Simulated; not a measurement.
# B2La5N6, a composed functional: a self-consistent calculation at fixed positions

Program: an electronic-structure code (development build), plane waves with its own PAW datasets. The cell is a slab in vacuum. It was generated, and needn't be a real material.

## Input

Lengths are in Å, energies in eV and positions fractional. Keys for the starting density, mixing and convergence are left out.

```yaml
crystal:
  lattice:
    - [3.670639, 0.0, 0.0]
    - [-0.132403, -9.130749, 0.0]
    - [0.0, 0.0, 13.267366]
  atoms:
    - { symbol: B, position: [0.725963, 0.657362, 0.190452] }
    - { symbol: B, position: [0.730897, 0.513505, 0.280693] }
    - { symbol: La, position: [0.246016, 0.423146, 0.118227] }
    - { symbol: La, position: [0.198498, 0.755438, 0.343112] }
    - { symbol: La, position: [0.287044, 0.842819, 0.052769] }
    - { symbol: La, position: [0.221651, 0.331454, 0.408117] }
    - { symbol: "N", position: [0.729889, 0.366188, 0.245239] }
    - { symbol: "N", position: [0.733408, 0.818612, 0.202423] }
    - { symbol: "N", position: [0.264398, 0.10678, 0.08415] }
    - { symbol: "N", position: [0.194069, 0.067796, 0.370719] }
    - { symbol: La, position: [0.732891, 0.08001, 0.234345] }
    - { symbol: "N", position: [0.733706, 0.55663, 0.393014] }
    - { symbol: "N", position: [0.751376, 0.608304, 0.068784] }
kpoints:
  mp_grid: { grid: [5, 2, 1], shift: [0.5, 0.5, 0.0] }
magnetization:
  spin_polarized: false
scf:
  occupations: { method: fermi_dirac, width: 0.024 }
  lower_state_search: "off"
hamiltonian:
  pseudopotentials: { kind: paw }
  xc: { exchange: rpbe, correlation: pbe }
basis:
  ecutwfc: 420
```

## Result

- Free energy: -33936.4905 eV per cell, -2610.4993 eV per atom (its zero depends on the PAW datasets)
- Energy extrapolated to zero smearing: -33936.4830 eV per cell
- Valence electrons: 91
- k-points at the start of the run: 5
- Spin: not polarised

Electrons near each atom are the smooth valence density's integral over a sphere (radii in Å: B 1.15, La 1.40, N 1.02). The spheres may overlap, only waves up to 11 Å⁻¹ are summed, and the values aren't ionic charges.

| Atom | Electrons |
|---|---|
| B 1 | 3.59 |
| B 2 | 3.98 |
| La 3 | 8.25 |
| La 4 | 8.22 |
| La 5 | 8.25 |
| La 6 | 8.23 |
| N 7 | 5.05 |
| N 8 | 5.02 |
| N 9 | 4.56 |
| N 10 | 4.62 |
| La 11 | 8.30 |
| N 12 | 4.87 |
| N 13 | 4.77 |

Long-wave Fourier components of the smooth valence density, as the integral over the cell of the density times exp(-iG·r), in electrons:

| h k l | d, Å | Re | Im |
|---|---|---|---|
| 0 0 1 | 13.267 | 7.70 | -61.5 |
| 0 1 0 | 9.131 | -4.55 | 3.06 |
| 0 1 1 | 7.522 | 4.56 | 9.66 |
| 0 1 -1 | 7.522 | 3.20 | 4.79 |
| 0 0 2 | 6.634 | -7.50 | -1.90 |
| 0 1 2 | 5.367 | -0.17 | 0.23 |
| 0 1 -2 | 5.367 | -4.98 | 3.74 |
| 0 2 0 | 4.565 | 1.22 | 1.83 |
| 0 0 3 | 4.423 | 7.11 | -18.1 |
| 0 2 1 | 4.317 | 2.96 | 0.32 |
| 0 2 -1 | 4.317 | 1.72 | 2.51 |
| 0 1 3 | 3.980 | 3.03 | 12.7 |
| 0 1 -3 | 3.980 | 1.75 | -0.05 |
| 0 2 2 | 3.761 | 2.47 | -3.05 |

This state isn't known to be the ground state.
